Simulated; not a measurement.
# H2S, PBE: a self-consistent calculation at fixed positions

Program: an electronic-structure code (development build), plane waves with its own PAW datasets. The cell is strained, with displaced atoms. It was generated, and needn't be a real material.

## Input

Lengths are in Å, energies in eV and positions fractional. Keys for the starting density, mixing and convergence are left out.

```yaml
crystal:
  lattice:
    - [-0.040927, 2.851272, 2.888298]
    - [2.829033, -0.019646, 2.867017]
    - [2.829267, 2.830225, -0.01988]
  atoms:
    - { symbol: H, position: [0.181288, 0.26781, 0.278501] }
    - { symbol: H, position: [0.755472, 0.738986, 0.782753] }
    - { symbol: S, position: [0.966845, 0.000914, 0.020473] }
kpoints:
  mp_grid: { grid: [5, 5, 5], shift: [0.5, 0.5, 0.0] }
magnetization:
  spin_polarized: false
scf:
  occupations: { method: fermi_dirac }
  lower_state_search: "off"
hamiltonian:
  pseudopotentials: { kind: paw }
  xc: pbe
basis:
  ecutwfc: 420
```

## Result

- Free energy: -929.5382 eV per cell, -309.8461 eV per atom (its zero depends on the PAW datasets)
- Energy extrapolated to zero smearing: -929.5294 eV per cell
- Valence electrons: 8
- k-points at the start of the run: 63
- Spin: not polarised

Electrons near each atom are the smooth valence density's integral over a sphere (radii in Å: H 0.66, S 1.32). The spheres may overlap, only waves up to 11 Å⁻¹ are summed, and the values aren't ionic charges.

| Atom | Electrons |
|---|---|
| H 1 | 0.38 |
| H 2 | 0.38 |
| S 3 | 4.81 |

Long-wave Fourier components of the smooth valence density, as the integral over the cell of the density times exp(-iG·r), in electrons:

| h k l | d, Å | Re | Im |
|---|---|---|---|
| 1 0 0 | 3.337 | 3.12 | 0.66 |
| 0 1 0 | 3.305 | 2.81 | -0.01 |
| 0 0 1 | 3.304 | 2.90 | -0.37 |
| 1 1 1 | 3.274 | 2.69 | 0.22 |
| 1 1 0 | 2.887 | 1.32 | 0.30 |
| 1 0 1 | 2.850 | 1.31 | 0.19 |
| 0 1 1 | 2.849 | 1.29 | -0.08 |
| 1 0 -1 | 2.043 | 1.30 | 0.49 |
| 1 -1 0 | 2.030 | 1.30 | 0.29 |
| 2 1 1 | 2.029 | 1.29 | 0.31 |
| 0 1 -1 | 2.028 | 1.37 | 0.20 |
| 1 2 1 | 2.014 | 1.36 | 0.02 |
| 1 1 2 | 2.001 | 1.29 | -0.17 |
| 2 1 0 | 1.746 | 0.14 | 0.07 |

This state isn't known to be the ground state.
